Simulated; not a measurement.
# Pr2Mn2SiC, PBE +U: a self-consistent calculation at fixed positions

Program: an electronic-structure code (development build), plane waves with its own PAW datasets. The cell is a known structure type with other elements put in, at an estimated volume. It was generated, and needn't be a real material.

## Input

Lengths are in Å, energies in eV and positions fractional. Keys for the starting density, mixing and convergence are left out.

```yaml
crystal:
  lattice:
    - [-2.06226118, 3.14607229, 4.63129015]
    - [4.12452237, 0.0, 0.0]
    - [2.06226118, 3.14607229, -4.63129015]
  atoms:
    - { symbol: Pr, position: [0.30991, 0.80991, 0.69009], spin: 2.0 }
    - { symbol: Pr, position: [0.69009, 0.19009, 0.30991], spin: 2.0 }
    - { symbol: Mn, position: [0.7956, 0.5, 0.7956], spin: 4.5 }
    - { symbol: Mn, position: [0.2044, 0.5, 0.2044], spin: 4.5 }
    - { symbol: Si, position: [0.0, 0.0, 0.0] }
    - { symbol: C, position: [0.5, 0.5, 0.5] }
kpoints:
  mp_grid: { grid: [4, 5, 4], shift: [0.5, 0.5, 0.5] }
magnetization:
  spin_polarized: true
scf:
  occupations: { method: gaussian, width: 0.0282 }
hamiltonian:
  pseudopotentials: { kind: paw }
  xc: pbe
  hubbard:
    projectors: atomic
    sites:
      - { species: Mn, l: d, u_eff: 1.43 }
      - { species: Pr, l: f, u_eff: 4.87 }
basis:
  ecutwfc: 420
```

## Result

- Free energy: -22551.3147 eV per cell, -3758.5524 eV per atom (its zero depends on the PAW datasets)
- Energy extrapolated to zero smearing: -22551.3140 eV per cell
- Valence electrons: 64
- k-points at the start of the run: 40 (the crystal's symmetry wasn't imposed)
- Spin: collinear
- Total spin moment of the cell: about 4.3 μB

Electrons near each atom are the smooth valence density's integral over a sphere (radii in Å: Pr 1.40, Mn 1.40, Si 1.40, C 1.06). The spheres may overlap, only waves up to 11 Å⁻¹ are summed, and the values aren't ionic charges. The spin moments are the program's own, from other spheres that don't overlap.

| Atom | Electrons | Spin moment, μB |
|---|---|---|
| Pr 1 | 10.36 | 2.00 |
| Pr 2 | 10.36 | 2.00 |
| Mn 3 | 14.88 | -2.38 |
| Mn 4 | 14.89 | 2.28 |
| Si 5 | 3.46 | -0.01 |
| C 6 | 3.89 | -0.02 |

Long-wave Fourier components of the smooth valence density, as its integral over the cell times exp(-iG·r), in electrons:

| h k l | d, Å | Re | Im |
|---|---|---|---|
| 0 0 1 | 5.205 | -0.29 | -0.01 |
| 1 0 0 | 5.205 | -0.29 | -0.01 |
| 1 0 -1 | 4.631 | 18.4 | 0.00 |
| 0 1 0 | 3.768 | -19.2 | 0.00 |
| 1 -1 -1 | 3.768 | -19.2 | 0.00 |
| 0 1 1 | 3.450 | -15.3 | 0.01 |
| 1 -1 0 | 3.450 | -15.3 | 0.01 |
| 1 0 1 | 3.146 | -2.26 | -0.02 |
| 1 0 -2 | 2.772 | 13.2 | -0.01 |
| 2 0 -1 | 2.772 | 13.2 | 0.01 |
| 0 1 -1 | 2.766 | 4.59 | 0.00 |
| 1 1 0 | 2.766 | 4.59 | 0.00 |
| 1 -1 -2 | 2.766 | 4.59 | 0.00 |
| 2 -1 -1 | 2.766 | 4.59 | 0.00 |

This state isn't known to be the ground state. An open f shell has many self-consistent states, and a run often ends in a higher one.
